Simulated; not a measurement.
# O3TiCd, PBE with spin-orbit coupling: a self-consistent calculation at fixed positions

Program: an electronic-structure code (development build), plane waves with its own PAW datasets. The cell is a crystal's, with a point defect. It was generated, and needn't be a real material.

## Input

Lengths are in Å, energies in eV and positions fractional. Keys for the starting density, mixing and convergence are left out.

```yaml
crystal:
  lattice:
    - [3.597462, 0.011801, -0.025031]
    - [0.011801, 3.564275, 0.000142]
    - [-0.025031, 0.000142, 3.660836]
  atoms:
    - { symbol: O, position: [0.0276, 0.98901, 0.048516] }
    - { symbol: Ti, position: [0.518124, 0.473781, 0.462185], spin: 1, spin_axis: [0.46165, 0.46484, -0.75551] }
    - { symbol: O, position: [0.066996, 0.014774, 0.541371] }
    - { symbol: Cd, position: [0.5565, 0.032018, 0.009829] }
    - { symbol: O, position: [0.040534, 0.512214, 0.993885] }
kpoints:
  mp_grid: { grid: [5, 5, 5], shift: [0.0, 0.0, 0.5] }
magnetization:
  noncollinear: true
  spin_orbit: true
scf:
  occupations: { method: fermi_dirac }
hamiltonian:
  pseudopotentials: { kind: paw_fr }
  xc: pbe
basis:
  ecutwfc: 420
```

## Result

- Free energy: -12444.9672 eV per cell, -2488.9934 eV per atom (its zero depends on the PAW datasets)
- Energy extrapolated to zero smearing: -12444.9097 eV per cell
- Valence electrons: 50
- k-points at the start of the run: 125
- Spin: spinor wavefunctions
- Total spin moment of the cell: about (0.0, 0.9, 0.3) μB

Electrons near each atom are the smooth valence density's integral over a sphere (radii in Å: O 0.95, Ti 1.40, Cd 1.40). The spheres may overlap, only waves up to 11 Å⁻¹ are summed, and the values aren't ionic charges. The spin moments are the program's own, under a smooth weight round each atom that overlaps its neighbours', so an atom can show some of a neighbour's spin and they needn't add up to the total.

| Atom | Electrons | Spin moment (x, y, z), μB |
|---|---|---|
| O 1 | 5.93 | 0.00, -0.01, 0.01 |
| Ti 2 | 11.03 | -0.02, 0.67, 0.23 |
| O 3 | 5.56 | 0.00, -0.03, 0.00 |
| Cd 4 | 20.23 | 0.00, 0.09, 0.03 |
| O 5 | 5.59 | 0.00, 0.02, 0.01 |

Long-wave Fourier components of the smooth valence density, as the integral over the cell of the density times exp(-iG·r), in electrons:

| h k l | d, Å | Re | Im |
|---|---|---|---|
| 0 0 1 | 3.661 | 11.6 | -2.91 |
| 1 0 0 | 3.597 | -8.46 | 2.07 |
| 0 1 0 | 3.564 | 11.2 | -4.11 |
| 1 0 -1 | 2.584 | -1.71 | 1.24 |
| 0 1 1 | 2.554 | 13.4 | -0.02 |
| 0 1 -1 | 2.554 | 13.9 | -0.90 |
| 1 0 1 | 2.548 | -0.34 | 5.51 |
| 1 1 0 | 2.540 | -0.19 | 5.57 |
| 1 -1 0 | 2.523 | -2.02 | -1.41 |
| 1 1 -1 | 2.096 | -16.6 | 8.12 |
| 1 -1 -1 | 2.087 | -17.2 | 4.53 |
| 1 1 1 | 2.078 | -15.1 | 5.96 |
| 1 -1 1 | 2.068 | -17.5 | 2.81 |
| 0 0 2 | 1.830 | 19.0 | -1.81 |

This state isn't known to be the ground state.
